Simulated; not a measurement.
# Nb4S5FK, r2SCAN: a self-consistent calculation at fixed positions

Program: an electronic-structure code (development build), plane waves with its own PAW datasets. The cell is a known structure type with other elements put in, at an estimated volume. It was generated, and needn't be a real material.

## Input

Lengths are in Å, energies in eV and positions fractional. Keys for the starting density, mixing and convergence are left out.

```yaml
crystal:
  lattice:
    - [4.62781838, 0.0, 0.0]
    - [0.0, 4.62781838, 0.0]
    - [0.0, 0.0, 9.33026001]
  atoms:
    - { symbol: Nb, position: [0.5, 0.0, 0.0] }
    - { symbol: Nb, position: [0.0, 0.5, 0.0] }
    - { symbol: S, position: [0.0, 0.0, 0.0] }
    - { symbol: Nb, position: [0.5, 0.5, 0.2396] }
    - { symbol: Nb, position: [0.5, 0.5, 0.7604] }
    - { symbol: F, position: [0.5, 0.5, 0.5] }
    - { symbol: S, position: [0.0, 0.5, 0.252] }
    - { symbol: S, position: [0.5, 0.0, 0.252] }
    - { symbol: S, position: [0.0, 0.5, 0.748] }
    - { symbol: S, position: [0.5, 0.0, 0.748] }
    - { symbol: K, position: [0.0, 0.0, 0.5] }
kpoints:
  mp_grid: { grid: [4, 4, 2], shift: [0.5, 0.5, 0.0] }
magnetization:
  spin_polarized: false
scf:
  occupations: { method: cold, width: 0.0181 }
  lower_state_search: "off"
hamiltonian:
  pseudopotentials: { kind: paw }
  xc: r2scan
basis:
  ecutwfc: 500
```

## Result

- Free energy: -25145.5171 eV per cell, -2285.9561 eV per atom (its zero depends on the PAW datasets)
- Energy extrapolated to zero smearing: -25145.5168 eV per cell
- Valence electrons: 98
- k-points at the start of the run: 6
- Spin: not polarised

Electrons near each atom are the smooth valence density's integral over a sphere (radii in Å: Nb 1.40, S 1.32, F 0.96, K 1.40). The spheres may overlap, only waves up to 11 Å⁻¹ are summed, and the values aren't ionic charges.

| Atom | Electrons |
|---|---|
| Nb 1 | 11.65 |
| Nb 2 | 11.65 |
| S 3 | 5.97 |
| Nb 4 | 11.59 |
| Nb 5 | 11.59 |
| F 6 | 6.68 |
| S 7 | 5.77 |
| S 8 | 5.77 |
| S 9 | 5.77 |
| S 10 | 5.77 |
| K 11 | 7.83 |

Long-wave Fourier components of the smooth valence density, as its integral over the cell times exp(-iG·r), in electrons:

| h k l | d, Å | Re | Im |
|---|---|---|---|
| 0 0 1 | 9.330 | 15.7 | 0.00 |
| 0 0 2 | 4.665 | 0.50 | 0.00 |
| 0 1 0 | 4.628 | -14.6 | 0.00 |
| 1 0 0 | 4.628 | -14.6 | 0.00 |
| 0 1 1 | 4.146 | 2.41 | 0.00 |
| 0 1 -1 | 4.146 | 2.41 | 0.00 |
| 1 0 1 | 4.146 | 2.41 | 0.00 |
| 1 0 -1 | 4.146 | 2.41 | 0.00 |
| 0 1 2 | 3.285 | 17.2 | 0.00 |
| 0 1 -2 | 3.285 | 17.2 | 0.00 |
| 1 0 2 | 3.285 | 17.2 | 0.00 |
| 1 0 -2 | 3.285 | 17.2 | 0.00 |
| 1 1 0 | 3.272 | 2.02 | 0.00 |
| 1 -1 0 | 3.272 | 2.02 | 0.00 |

This state isn't known to be the ground state.
